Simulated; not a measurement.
# Eu5Pd4Si6, PBE: a self-consistent calculation at fixed positions

Program: an electronic-structure code (development build), plane waves with its own PAW datasets. The cell is a known structure type with other elements put in, then strained and with its atoms displaced. It was generated, and needn't be a real material.

## Input

Lengths are in Å, energies in eV and positions fractional. Keys for the starting density, mixing and convergence are left out.

```yaml
crystal:
  lattice:
    - [-2.004518, 4.89799, 6.947483]
    - [4.33074, -0.015817, 0.108591]
    - [1.966892, 4.934922, -6.985404]
  atoms:
    - { symbol: Eu, position: [0.998417, 0.994721, 0.0026] }
    - { symbol: Eu, position: [0.271485, 0.273052, 0.72864] }
    - { symbol: Eu, position: [0.727478, 0.724795, 0.27273] }
    - { symbol: Eu, position: [0.669115, 0.511666, 0.66393] }
    - { symbol: Eu, position: [0.329095, 0.497031, 0.32636] }
    - { symbol: Pd, position: [0.43443, 0.168453, 0.101333] }
    - { symbol: Pd, position: [0.902226, 0.183374, 0.562018] }
    - { symbol: Pd, position: [0.564541, 0.831345, 0.900548] }
    - { symbol: Pd, position: [0.100423, 0.823515, 0.429715] }
    - { symbol: Si, position: [0.727648, 0.348661, 0.02075] }
    - { symbol: Si, position: [0.975509, 0.353274, 0.26711] }
    - { symbol: Si, position: [0.273121, 0.65727, 0.972092] }
    - { symbol: Si, position: [0.023447, 0.649627, 0.72764] }
    - { symbol: Si, position: [0.408538, 0.911535, 0.589459] }
    - { symbol: Si, position: [0.590513, 0.098982, 0.413846] }
kpoints:
  mp_grid: { grid: [3, 4, 3], shift: [0.0, 0.5, 0.0] }
magnetization:
  spin_polarized: false
scf:
  occupations: { method: fermi_dirac }
  lower_state_search: "off"
hamiltonian:
  pseudopotentials: { kind: paw }
  xc: pbe
basis:
  ecutwfc: 420
```

## Result

- Free energy: -75518.2623 eV per cell, -5034.5508 eV per atom (its zero depends on the PAW datasets)
- Energy extrapolated to zero smearing: -75516.2352 eV per cell
- Valence electrons: 181
- k-points at the start of the run: 18
- Spin: not polarised

Electrons near each atom are the smooth valence density's integral over a sphere (radii in Å: Eu 1.40, Pd 1.40, Si 1.40). The spheres may overlap, only waves up to 11 Å⁻¹ are summed, and the values aren't ionic charges.

| Atom | Electrons |
|---|---|
| Eu 1 | 14.68 |
| Eu 2 | 14.85 |
| Eu 3 | 14.84 |
| Eu 4 | 14.85 |
| Eu 5 | 14.84 |
| Pd 6 | 17.32 |
| Pd 7 | 17.33 |
| Pd 8 | 17.33 |
| Pd 9 | 17.33 |
| Si 10 | 3.37 |
| Si 11 | 3.39 |
| Si 12 | 3.38 |
| Si 13 | 3.37 |
| Si 14 | 3.51 |
| Si 15 | 3.53 |

Long-wave Fourier components of the smooth valence density, as its integral over the cell times exp(-iG·r), in electrons:

| h k l | d, Å | Re | Im |
|---|---|---|---|
| 0 0 1 | 8.079 | -7.48 | -1.46 |
| 1 0 0 | 8.024 | -7.25 | -0.27 |
| 1 0 -1 | 7.014 | -18.2 | -0.04 |
| 1 0 1 | 4.916 | -28.1 | -1.11 |
| 1 0 -2 | 4.235 | 10.9 | 1.39 |
| 2 0 -1 | 4.211 | 11.5 | 0.86 |
| 0 1 0 | 4.194 | 8.71 | 0.74 |
| 1 -1 -1 | 4.077 | 13.4 | -0.03 |
| 0 0 2 | 4.040 | 5.53 | -0.08 |
| 2 0 0 | 4.012 | 5.83 | -0.03 |
| 1 -1 0 | 3.971 | 30.4 | -0.26 |
| 0 1 1 | 3.950 | 32.7 | 0.45 |
| 0 1 -1 | 3.531 | 5.57 | 0.76 |
| 2 0 -2 | 3.507 | 18.6 | 0.55 |

This state isn't known to be the ground state.
